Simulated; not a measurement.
# Pd4As4Se4, PBE: a self-consistent calculation at fixed positions

Program: an electronic-structure code (development build), plane waves with its own PAW datasets. The cell is a slab in vacuum. It was generated, and needn't be a real material.

## Input

Lengths are in Å, energies in eV and positions fractional. Keys for the starting density, mixing and convergence are left out.

```yaml
crystal:
  lattice:
    - [5.950458, 0.0, 0.0]
    - [-0.22866, -6.054051, 0.0]
    - [0.0, 0.0, 19.62007212]
  atoms:
    - { symbol: Pd, position: [0.033804, 0.048814, 0.57364509] }
    - { symbol: Pd, position: [0.545331, 0.533825, 0.57587371] }
    - { symbol: Pd, position: [0.504591, 0.021904, 0.42485599] }
    - { symbol: Pd, position: [0.016307, 0.52272, 0.41972593] }
    - { symbol: As, position: [0.634098, 0.63673, 0.45712563] }
    - { symbol: As, position: [0.891579, 0.125319, 0.39213234] }
    - { symbol: As, position: [0.13435, 0.423333, 0.54008763] }
    - { symbol: As, position: [0.425772, 0.924948, 0.6085135] }
    - { symbol: Se, position: [0.387386, 0.394899, 0.38678636] }
    - { symbol: Se, position: [0.125977, 0.90121, 0.45902169] }
    - { symbol: Se, position: [0.916429, 0.664235, 0.61321364] }
    - { symbol: Se, position: [0.650002, 0.148455, 0.53817904] }
kpoints:
  mp_grid: { grid: [3, 3, 1], shift: [0.5, 0.0, 0.0] }
magnetization:
  spin_polarized: false
scf:
  occupations: { method: fermi_dirac }
hamiltonian:
  pseudopotentials: { kind: paw }
  xc: pbe
basis:
  ecutwfc: 420
efield:
  axis: 3
  dipole_correction: true
```

## Result

- Free energy: -69193.5039 eV per cell, -5766.1253 eV per atom (its zero depends on the PAW datasets)
- Energy extrapolated to zero smearing: -69193.3815 eV per cell
- Valence electrons: 196
- k-points at the start of the run: 5
- Spin: not polarised

Electrons near each atom are the smooth valence density's integral over a sphere (radii in Å: Pd 1.40, As 1.40, Se 1.40). The spheres may overlap, only waves up to 11 Å⁻¹ are summed, and the values aren't ionic charges.

| Atom | Electrons |
|---|---|
| Pd 1 | 17.47 |
| Pd 2 | 17.40 |
| Pd 3 | 17.49 |
| Pd 4 | 17.44 |
| As 5 | 14.05 |
| As 6 | 14.01 |
| As 7 | 14.05 |
| As 8 | 13.98 |
| Se 9 | 15.07 |
| Se 10 | 15.24 |
| Se 11 | 15.07 |
| Se 12 | 15.22 |

Long-wave Fourier components of the smooth valence density, as the integral over the cell of the density times exp(-iG·r), in electrons:

| h k l | d, Å | Re | Im |
|---|---|---|---|
| 0 0 1 | 19.620 | -169 | -1.06 |
| 0 0 2 | 9.810 | 102 | 1.60 |
| 0 0 3 | 6.540 | -21.4 | -1.34 |
| 0 1 0 | 6.054 | 1.89 | -0.51 |
| 1 0 0 | 5.946 | 1.77 | 1.59 |
| 0 1 1 | 5.785 | -15.7 | 3.31 |
| 0 1 -1 | 5.785 | 11.5 | -2.01 |
| 1 0 1 | 5.691 | -4.59 | -0.75 |
| 1 0 -1 | 5.691 | 1.48 | -2.32 |
| 0 1 2 | 5.152 | 19.0 | -4.13 |
| 0 1 -2 | 5.152 | -14.1 | 2.25 |
| 1 0 2 | 5.085 | 5.49 | 0.60 |
| 1 0 -2 | 5.085 | -3.50 | 2.13 |
| 0 0 4 | 4.905 | -41.8 | 0.34 |

This state isn't known to be the ground state.
